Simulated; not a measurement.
# HoCu5, HSE06: a self-consistent calculation at fixed positions

Program: an electronic-structure code (development build), plane waves with its own PAW datasets. The cell is a known structure type with other elements put in, at an estimated volume. It was generated, and needn't be a real material.

## Input

Lengths are in Å, energies in eV and positions fractional. Keys for the starting density, mixing and convergence are left out.

```yaml
crystal:
  lattice:
    - [0.0, 3.331529, 3.331529]
    - [3.331529, 0.0, 3.331529]
    - [3.331529, 3.331529, 0.0]
  atoms:
    - { symbol: Ho, position: [0.0, 0.0, 0.0] }
    - { symbol: Cu, position: [0.625, 0.625, 0.625] }
    - { symbol: Cu, position: [0.125, 0.625, 0.625] }
    - { symbol: Cu, position: [0.625, 0.625, 0.125] }
    - { symbol: Cu, position: [0.625, 0.125, 0.625] }
    - { symbol: Cu, position: [0.25, 0.25, 0.25] }
kpoints:
  mp_grid: { grid: [3, 3, 3], shift: [0, 0, 0] }
magnetization:
  spin_polarized: false
scf:
  occupations: { method: fermi_dirac, width: 0.0797 }
hamiltonian:
  pseudopotentials: { kind: paw }
  xc: hse06
basis:
  ecutwfc: 420
```

## Result

The hybrid ran on the mesh above. Its free energy and density were then corrected to a 5×5×5 mesh, by adding the change that a PBE run showed between the two meshes.

- Free energy: -44435.0962 eV per cell, -7405.8494 eV per atom (its zero depends on the PAW datasets)
- Valence electrons: 116
- Spin: not polarised

Electrons near each atom are the smooth valence density's integral over a sphere (radii in Å: Ho 1.40, Cu 1.40). The spheres may overlap, only waves up to 11 Å⁻¹ are summed, and the values aren't ionic charges.

| Atom | Electrons |
|---|---|
| Ho 1 | 19.11 |
| Cu 2 | 19.03 |
| Cu 3 | 19.03 |
| Cu 4 | 19.03 |
| Cu 5 | 19.03 |
| Cu 6 | 18.65 |

Long-wave Fourier components of the smooth valence density, as its integral over the cell times exp(-iG·r), in electrons:

| h k l | d, Å | Re | Im |
|---|---|---|---|
| 0 0 1 | 3.847 | -7.07 | 6.64 |
| 0 1 0 | 3.847 | -7.06 | 6.63 |
| 1 0 0 | 3.847 | -7.06 | 6.63 |
| 1 1 1 | 3.847 | -7.07 | -6.64 |
| 0 1 1 | 3.332 | -0.92 | 0.00 |
| 1 0 1 | 3.332 | -0.92 | 0.00 |
| 1 1 0 | 3.332 | -0.86 | -0.01 |
| 0 1 -1 | 2.356 | 23.9 | 0.01 |
| 1 0 -1 | 2.356 | 23.9 | 0.01 |
| 1 1 2 | 2.356 | 23.9 | 0.00 |
| 1 2 1 | 2.356 | 23.9 | 0.01 |
| 1 -1 0 | 2.356 | 23.9 | 0.00 |
| 2 1 1 | 2.356 | 23.9 | 0.01 |
| 0 1 2 | 2.009 | 25.5 | 27.6 |

This state isn't known to be the ground state.
